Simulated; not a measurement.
# KYSe2, r2SCAN: a self-consistent calculation at fixed positions

Program: an electronic-structure code (development build), plane waves with its own PAW datasets. The cell is a known structure type with other elements put in, then strained and with its atoms displaced. It was generated, and needn't be a real material.

## Input

Lengths are in Å, energies in eV and positions fractional. Keys for the starting density, mixing and convergence are left out.

```yaml
crystal:
  lattice:
    - [2.082757, 3.598288, -0.116155]
    - [-2.124064, 3.622137, -0.186144]
    - [0.137789, -2.716078, 7.343106]
  atoms:
    - { symbol: K, position: [0.061758, 0.024601, 0.014509] }
    - { symbol: "Y", position: [0.514008, 0.50817, 0.482493] }
    - { symbol: Se, position: [0.234823, 0.224172, 0.693366] }
    - { symbol: Se, position: [0.78596, 0.782993, 0.303338] }
kpoints:
  mp_grid: { grid: [5, 5, 3], shift: [0.0, 0.0, 0.5] }
magnetization:
  spin_polarized: false
scf:
  occupations: { method: fermi_dirac, width: 0.0134 }
  lower_state_search: "off"
hamiltonian:
  pseudopotentials: { kind: paw }
  xc: r2scan
basis:
  ecutwfc: 500
```

## Result

- Free energy: -16366.1222 eV per cell, -4091.5306 eV per atom (its zero depends on the PAW datasets)
- Energy extrapolated to zero smearing: -16366.1222 eV per cell
- Valence electrons: 52
- k-points at the start of the run: 38
- Spin: not polarised

Electrons near each atom are the smooth valence density's integral over a sphere (radii in Å: K 1.40, Y 1.40, Se 1.40). The spheres may overlap, only waves up to 11 Å⁻¹ are summed, and the values aren't ionic charges.

| Atom | Electrons |
|---|---|
| K 1 | 7.87 |
| Y 2 | 8.88 |
| Se 3 | 15.20 |
| Se 4 | 15.30 |

Long-wave Fourier components of the smooth valence density, as its integral over the cell times exp(-iG·r), in electrons:

| h k l | d, Å | Re | Im |
|---|---|---|---|
| 0 0 1 | 7.220 | -11.5 | -1.78 |
| 0 0 2 | 3.610 | -7.00 | -0.08 |
| 1 1 -1 | 3.601 | -0.78 | -1.02 |
| 1 0 0 | 3.559 | 3.10 | -1.89 |
| 0 1 0 | 3.554 | 4.03 | -0.66 |
| 0 1 -1 | 3.532 | -12.1 | -0.56 |
| 1 0 -1 | 3.445 | -12.1 | -1.06 |
| 1 1 0 | 3.334 | -11.5 | -1.75 |
| 1 1 -2 | 3.122 | 31.1 | -6.07 |
| 1 0 1 | 2.989 | 28.8 | -3.26 |
| 0 1 1 | 2.929 | 28.5 | -1.13 |
| 0 1 -2 | 2.893 | 10.4 | 1.02 |
| 1 0 -2 | 2.795 | 10.6 | -0.42 |
| 1 1 1 | 2.661 | 11.9 | -3.49 |

This state isn't known to be the ground state.
